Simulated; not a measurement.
# Cu2O4H4, PBE +U: a self-consistent calculation at fixed positions

Program: an electronic-structure code (development build), plane waves with its own PAW datasets. The cell is a slab in vacuum. It was generated, and needn't be a real material.

## Input

Lengths are in Å, energies in eV and positions fractional. Keys for the starting density, mixing and convergence are left out.

```yaml
crystal:
  lattice:
    - [5.497897, 0.0, 0.0]
    - [0.044684, -5.637154, 0.0]
    - [0.0, 0.0, 19.14499938]
  atoms:
    - { symbol: Cu, position: [0.75019, 0.663518, 0.45769493], spin: 1.0 }
    - { symbol: Cu, position: [0.251253, 0.456713, 0.54882738], spin: 1.0 }
    - { symbol: O, position: [0.714891, 0.93542, 0.50479867] }
    - { symbol: O, position: [0.253274, 0.167797, 0.49531402] }
    - { symbol: O, position: [0.782917, 0.510507, 0.54892868] }
    - { symbol: O, position: [0.31511, 0.630129, 0.45222581] }
    - { symbol: H, position: [0.572316, 0.054491, 0.50457748] }
    - { symbol: H, position: [0.098968, 0.085123, 0.50477529] }
    - { symbol: H, position: [0.793696, 0.35149, 0.55601983] }
    - { symbol: H, position: [0.288735, 0.823814, 0.44398017] }
kpoints:
  mp_grid: { grid: [4, 3, 1], shift: [0.5, 0.5, 0.0] }
magnetization:
  spin_polarized: true
scf:
  occupations: { method: fermi_dirac, width: 0.0122 }
hamiltonian:
  pseudopotentials: { kind: paw }
  xc: pbe
  hubbard: { projectors: atomic, sites: [{ species: Cu, l: d, u_eff: 1.74 }] }
efield:
  axis: 3
  dipole_correction: true
  amplitude: 0.128
basis:
  ecutwfc: 420
```

## Result

- Free energy: -15575.2711 eV per cell, -1557.5271 eV per atom (its zero depends on the PAW datasets)
- Energy extrapolated to zero smearing: -15575.2711 eV per cell
- Valence electrons: 66
- k-points at the start of the run: 6
- Spin: collinear
- Total spin moment of the cell: about 2.0 μB

Electrons near each atom are the smooth valence density's integral over a sphere (radii in Å: Cu 1.40, O 0.95, H 0.66). The spheres may overlap, only waves up to 11 Å⁻¹ are summed, and the values aren't ionic charges. The spin moments are the program's own, from other spheres that don't overlap.

| Atom | Electrons | Spin moment, μB |
|---|---|---|
| Cu 1 | 18.59 | 0.48 |
| Cu 2 | 18.14 | 0.42 |
| O 3 | 5.72 | 0.14 |
| O 4 | 5.72 | 0.09 |
| O 5 | 5.79 | 0.04 |
| O 6 | 5.56 | 0.12 |
| H 7 | 0.90 | 0.00 |
| H 8 | 1.00 | 0.00 |
| H 9 | 1.23 | 0.00 |
| H 10 | 0.76 | 0.00 |

Long-wave Fourier components of the smooth valence density, as its integral over the cell times exp(-iG·r), in electrons:

| h k l | d, Å | Re | Im |
|---|---|---|---|
| 0 0 1 | 19.145 | -63.3 | 0.81 |
| 0 0 2 | 9.572 | 55.5 | -1.42 |
| 0 0 3 | 6.382 | -43.9 | 1.64 |
| 0 1 0 | 5.637 | -25.8 | 11.4 |
| 1 0 0 | 5.498 | -2.61 | 0.12 |
| 0 1 1 | 5.408 | 30.6 | -14.1 |
| 0 1 -1 | 5.408 | 17.6 | -7.44 |
| 1 0 1 | 5.284 | 7.97 | 0.80 |
| 1 0 -1 | 5.284 | -2.91 | -1.36 |
| 0 1 2 | 4.857 | -31.5 | 15.3 |
| 0 1 -2 | 4.857 | -7.14 | 2.95 |
| 0 0 4 | 4.786 | 30.1 | -1.41 |
| 1 0 2 | 4.767 | -12.7 | -1.25 |
| 1 0 -2 | 4.767 | 8.05 | 2.72 |

This state isn't known to be the ground state.
